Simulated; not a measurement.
# S8Pd2P2Na2, PBE: a self-consistent calculation at fixed positions

Program: an electronic-structure code (development build), plane waves with its own PAW datasets. The cell is a slab in vacuum. It was generated, and needn't be a real material.

## Input

Lengths are in Å, energies in eV and positions fractional. Keys for the starting density, mixing and convergence are left out.

```yaml
crystal:
  lattice:
    - [7.16329, 0.0, 0.0]
    - [0.022514, -7.180153, 0.0]
    - [0.0, 0.0, 21.08873177]
  atoms:
    - { symbol: S, position: [0.036373, 0.442275, 0.45572357] }
    - { symbol: S, position: [0.533571, 0.652588, 0.44896323] }
    - { symbol: S, position: [0.3264, 0.170212, 0.45294087] }
    - { symbol: S, position: [0.87196, 0.994976, 0.46051338] }
    - { symbol: S, position: [0.556631, 0.662066, 0.61921779] }
    - { symbol: S, position: [0.036828, 0.470041, 0.60073515] }
    - { symbol: S, position: [0.855916, 0.970497, 0.61713439] }
    - { symbol: S, position: [0.359755, 0.178316, 0.62113157] }
    - { symbol: Pd, position: [0.214059, 0.295652, 0.52886719] }
    - { symbol: Pd, position: [0.711527, 0.803532, 0.5195297] }
    - { symbol: P, position: [0.214954, 0.3009, 0.38870784] }
    - { symbol: P, position: [0.701068, 0.806627, 0.39055731] }
    - { symbol: Na, position: [0.697525, 0.303066, 0.3872115] }
    - { symbol: Na, position: [0.189188, 0.821118, 0.37886843] }
kpoints:
  mp_grid: { grid: [3, 3, 1], shift: [0.5, 0.0, 0.0] }
magnetization:
  spin_polarized: false
scf:
  occupations: { method: fermi_dirac }
hamiltonian:
  pseudopotentials: { kind: paw }
  xc: pbe
basis:
  ecutwfc: 420
efield:
  axis: 3
  dipole_correction: true
  amplitude: 0.03
```

## Result

- Free energy: -25640.1729 eV per cell, -1831.4409 eV per atom (its zero depends on the PAW datasets)
- Energy extrapolated to zero smearing: -25639.9521 eV per cell
- Valence electrons: 112
- k-points at the start of the run: 5
- Spin: not polarised

Electrons near each atom are the smooth valence density's integral over a sphere (radii in Å: S 1.32, Pd 1.40, P 1.39, Na 1.40). The spheres may overlap, only waves up to 11 Å⁻¹ are summed, and the values aren't ionic charges.

| Atom | Electrons |
|---|---|
| S 1 | 5.42 |
| S 2 | 5.53 |
| S 3 | 6.14 |
| S 4 | 5.36 |
| S 5 | 4.80 |
| S 6 | 4.95 |
| S 7 | 4.80 |
| S 8 | 4.90 |
| Pd 9 | 17.84 |
| Pd 10 | 17.44 |
| P 11 | 5.12 |
| P 12 | 4.54 |
| Na 13 | 8.14 |
| Na 14 | 8.11 |

Long-wave Fourier components of the smooth valence density, as the integral over the cell of the density times exp(-iG·r), in electrons:

| h k l | d, Å | Re | Im |
|---|---|---|---|
| 0 0 1 | 21.089 | -96.3 | -3.68 |
| 0 0 2 | 10.544 | 58.2 | 5.76 |
| 0 1 0 | 7.180 | 1.18 | -2.87 |
| 1 0 0 | 7.163 | 1.10 | -0.18 |
| 0 0 3 | 7.030 | -17.9 | -4.86 |
| 0 1 1 | 6.797 | -0.09 | 2.11 |
| 0 1 -1 | 6.797 | -1.34 | 3.32 |
| 1 0 1 | 6.783 | -1.58 | -0.50 |
| 1 0 -1 | 6.783 | -1.17 | 0.28 |
| 0 1 2 | 5.935 | -1.01 | -1.03 |
| 0 1 -2 | 5.935 | 0.66 | -3.28 |
| 1 0 2 | 5.925 | 1.48 | 0.69 |
| 1 0 -2 | 5.925 | 2.25 | 0.84 |
| 0 0 4 | 5.272 | -6.50 | 0.38 |

This state isn't known to be the ground state.
